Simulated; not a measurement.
# W2Cl12, r2SCAN: a self-consistent calculation at fixed positions

Program: an electronic-structure code (development build), plane waves with its own PAW datasets. The cell is strained, with displaced atoms. It was generated, and needn't be a real material.

## Input

Lengths are in Å, energies in eV and positions fractional. Keys for the starting density, mixing and convergence are left out.

```yaml
crystal:
  lattice:
    - [6.27924, 3.778982, -5.650873]
    - [-3.002381, 5.304035, -0.080115]
    - [3.066764, 1.720694, 5.464393]
  atoms:
    - { symbol: W, position: [0.996469, 0.048344, 0.974499] }
    - { symbol: W, position: [0.515685, 0.4972, 0.497689] }
    - { symbol: Cl, position: [0.078248, 0.173784, 0.300404] }
    - { symbol: Cl, position: [0.56958, 0.639028, 0.798396] }
    - { symbol: Cl, position: [0.251882, 0.649323, 0.507281] }
    - { symbol: Cl, position: [0.740683, 0.157754, 0.053948] }
    - { symbol: Cl, position: [0.423429, 0.221444, 0.668418] }
    - { symbol: Cl, position: [0.900375, 0.744897, 0.168038] }
    - { symbol: Cl, position: [0.423772, 0.340364, 0.178246] }
    - { symbol: Cl, position: [0.923092, 0.834986, 0.702504] }
    - { symbol: Cl, position: [0.214943, 0.858881, 0.985158] }
    - { symbol: Cl, position: [0.733185, 0.323818, 0.470802] }
    - { symbol: Cl, position: [0.081883, 0.300891, 0.837469] }
    - { symbol: Cl, position: [0.593084, 0.796383, 0.350287] }
kpoints:
  mp_grid: { grid: [2, 3, 3], shift: [0.5, 0.0, 0.5] }
magnetization:
  spin_polarized: false
scf:
  occupations: { method: fermi_dirac }
  lower_state_search: "off"
hamiltonian:
  pseudopotentials: { kind: paw }
  xc: r2scan
basis:
  ecutwfc: 500
```

## Result

- Free energy: -33808.9724 eV per cell, -2414.9266 eV per atom (its zero depends on the PAW datasets)
- Energy extrapolated to zero smearing: -33808.9662 eV per cell
- Valence electrons: 112
- k-points at the start of the run: 9
- Spin: not polarised

Electrons near each atom are the smooth valence density's integral over a sphere (radii in Å: W 1.40, Cl 1.28). The spheres may overlap, only waves up to 11 Å⁻¹ are summed, and the values aren't ionic charges.

| Atom | Electrons |
|---|---|
| W 1 | 12.70 |
| W 2 | 12.57 |
| Cl 3 | 6.23 |
| Cl 4 | 6.33 |
| Cl 5 | 6.15 |
| Cl 6 | 6.16 |
| Cl 7 | 6.28 |
| Cl 8 | 6.22 |
| Cl 9 | 6.21 |
| Cl 10 | 6.25 |
| Cl 11 | 6.23 |
| Cl 12 | 6.24 |
| Cl 13 | 6.48 |
| Cl 14 | 6.26 |

Long-wave Fourier components of the smooth valence density, as its integral over the cell times exp(-iG·r), in electrons:

| h k l | d, Å | Re | Im |
|---|---|---|---|
| 1 0 0 | 9.217 | -0.09 | 2.51 |
| 0 0 1 | 6.474 | -0.05 | -0.23 |
| 0 1 0 | 6.092 | -0.20 | -4.76 |
| 1 0 -1 | 5.523 | 22.8 | -2.72 |
| 1 1 0 | 5.150 | 27.1 | 0.19 |
| 1 0 1 | 5.098 | 29.7 | -0.03 |
| 1 -1 0 | 5.018 | 29.4 | 1.30 |
| 2 0 0 | 4.609 | 21.0 | -4.99 |
| 0 1 -1 | 4.461 | 26.0 | -2.91 |
| 0 1 1 | 4.413 | 22.7 | -4.12 |
| 1 1 -1 | 4.146 | -1.05 | -2.43 |
| 1 -1 -1 | 4.040 | 0.20 | -0.43 |
| 1 1 1 | 3.924 | 0.86 | -0.40 |
| 2 0 -1 | 3.914 | 0.96 | -3.08 |

This state isn't known to be the ground state.
